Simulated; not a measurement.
# Ga10Y5, a composed functional: a self-consistent calculation at fixed positions

Program: an electronic-structure code (development build), plane waves with its own PAW datasets. The cell is a slab in vacuum. It was generated, and needn't be a real material.

## Input

Lengths are in Å, energies in eV and positions fractional. Keys for the starting density, mixing and convergence are left out.

```yaml
crystal:
  lattice:
    - [4.407713, 0.0, 0.0]
    - [-2.217063, -3.598193, 0.0]
    - [0.0, 0.0, 31.959935]
  atoms:
    - { symbol: Ga, position: [0.661418, 0.29858, 0.032603] }
    - { symbol: Ga, position: [0.696284, 0.34553, 0.164112] }
    - { symbol: Ga, position: [0.729932, 0.324552, 0.292928] }
    - { symbol: Ga, position: [0.697608, 0.363791, 0.427002] }
    - { symbol: Ga, position: [0.764242, 0.372602, 0.559915] }
    - { symbol: Ga, position: [0.34188, 0.691699, 0.028229] }
    - { symbol: Ga, position: [0.359506, 0.673616, 0.166114] }
    - { symbol: Ga, position: [0.32805, 0.661394, 0.290756] }
    - { symbol: Ga, position: [0.461185, 0.817095, 0.422941] }
    - { symbol: Ga, position: [0.417947, 0.699488, 0.557593] }
    - { symbol: "Y", position: [0.017875, 0.025383, 0.097342] }
    - { symbol: "Y", position: [0.017588, 0.975576, 0.227921] }
    - { symbol: "Y", position: [0.080897, 0.055912, 0.35747] }
    - { symbol: "Y", position: [0.10627, 0.03257, 0.49484] }
    - { symbol: "Y", position: [0.103762, 0.114992, 0.623166] }
kpoints:
  mp_grid: { grid: [5, 5, 1], shift: [0.0, 0.0, 0.0] }
magnetization:
  spin_polarized: false
scf:
  occupations: { method: fermi_dirac }
  lower_state_search: "off"
hamiltonian:
  pseudopotentials: { kind: paw }
  xc: { exchange: { rpw86: 0.27, b88: 0.73 }, correlation: lyp }
basis:
  ecutwfc: 420
```

## Result

- Free energy: -57327.5080 eV per cell, -3821.8339 eV per atom (its zero depends on the PAW datasets)
- Energy extrapolated to zero smearing: -57327.3520 eV per cell
- Valence electrons: 185
- k-points at the start of the run: 13
- Spin: not polarised

Electrons near each atom are the smooth valence density's integral over a sphere (radii in Å: Ga 1.40, Y 1.40). The spheres may overlap, only waves up to 11 Å⁻¹ are summed, and the values aren't ionic charges.

| Atom | Electrons |
|---|---|
| Ga 1 | 12.22 |
| Ga 2 | 12.29 |
| Ga 3 | 12.32 |
| Ga 4 | 12.54 |
| Ga 5 | 12.28 |
| Ga 6 | 12.19 |
| Ga 7 | 12.28 |
| Ga 8 | 12.32 |
| Ga 9 | 12.51 |
| Ga 10 | 12.29 |
| Y 11 | 8.79 |
| Y 12 | 8.87 |
| Y 13 | 8.81 |
| Y 14 | 8.82 |
| Y 15 | 8.75 |

Long-wave Fourier components of the smooth valence density, as its integral over the cell times exp(-iG·r), in electrons:

| h k l | d, Å | Re | Im |
|---|---|---|---|
| 0 0 1 | 31.960 | -30.4 | -72.9 |
| 0 0 2 | 15.980 | 25.2 | -28.0 |
| 0 0 3 | 10.653 | -2.23 | 2.57 |
| 0 0 4 | 7.990 | 3.49 | -23.0 |
| 0 0 5 | 6.392 | 21.5 | -4.34 |
| 0 0 6 | 5.327 | -3.37 | -6.41 |
| 0 0 7 | 4.566 | 48.9 | -26.4 |
| 0 0 8 | 3.995 | -33.6 | -52.6 |
| 1 -1 0 | 3.765 | -26.1 | 2.68 |
| 1 0 0 | 3.753 | -19.2 | 2.79 |
| 1 -1 1 | 3.739 | -2.78 | 16.0 |
| 1 -1 -1 | 3.739 | -2.61 | -14.0 |
| 1 0 1 | 3.727 | 1.81 | 6.07 |
| 1 0 -1 | 3.727 | -3.94 | -11.0 |

This state isn't known to be the ground state.
